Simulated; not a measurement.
# CaHg2, r2SCAN: a self-consistent calculation at fixed positions

Program: an electronic-structure code (development build), plane waves with its own PAW datasets. The cell is a known structure type with other elements put in, then strained and with its atoms displaced. It was generated, and needn't be a real material.

## Input

Lengths are in Å, energies in eV and positions fractional. Keys for the starting density, mixing and convergence are left out.

```yaml
crystal:
  lattice:
    - [1.984793, 3.367439, 0.005252]
    - [-1.993789, 3.372633, -0.046042]
    - [0.079689, -0.036587, 6.150512]
  atoms:
    - { symbol: Ca, position: [0.029136, 0.961237, 0.992574] }
    - { symbol: Hg, position: [0.349753, 0.311826, 0.222892] }
    - { symbol: Hg, position: [0.685821, 0.60158, 0.747921] }
kpoints:
  mp_grid: { grid: [5, 5, 3], shift: [0.0, 0.5, 0.5] }
magnetization:
  spin_polarized: false
scf:
  occupations: { method: cold, width: 0.112 }
  lower_state_search: "off"
hamiltonian:
  pseudopotentials: { kind: paw }
  xc: r2scan
basis:
  ecutwfc: 500
```

## Result

- Free energy: -29476.3466 eV per cell, -9825.4489 eV per atom (its zero depends on the PAW datasets)
- Energy extrapolated to zero smearing: -29476.3478 eV per cell
- Valence electrons: 50
- k-points at the start of the run: 38
- Spin: not polarised

Electrons near each atom are the smooth valence density's integral over a sphere (radii in Å: Ca 1.40, Hg 1.40). The spheres may overlap, only waves up to 11 Å⁻¹ are summed, and the values aren't ionic charges.

| Atom | Electrons |
|---|---|
| Ca 1 | 8.84 |
| Hg 2 | 18.70 |
| Hg 3 | 18.68 |

Long-wave Fourier components of the smooth valence density, as the integral over the cell of the density times exp(-iG·r), in electrons:

| h k l | d, Å | Re | Im |
|---|---|---|---|
| 0 0 1 | 6.149 | 11.1 | 0.64 |
| 0 1 0 | 3.429 | -10.3 | -3.06 |
| 1 0 0 | 3.422 | -7.46 | 0.40 |
| 1 1 0 | 3.370 | -4.30 | -1.31 |
| 0 0 2 | 3.074 | -18.9 | -4.04 |
| 0 1 -1 | 3.032 | 23.8 | 4.43 |
| 1 0 1 | 3.011 | -17.2 | -0.32 |
| 1 1 -1 | 2.970 | -18.0 | -1.55 |
| 1 0 -1 | 2.970 | 25.4 | -5.39 |
| 0 1 1 | 2.959 | -14.1 | -5.79 |
| 1 1 1 | 2.940 | 26.6 | 6.03 |
| 0 1 -2 | 2.322 | 18.4 | 1.91 |
| 1 0 2 | 2.305 | 10.8 | 0.07 |
| 1 1 -2 | 2.285 | 8.60 | -0.24 |

This state isn't known to be the ground state.
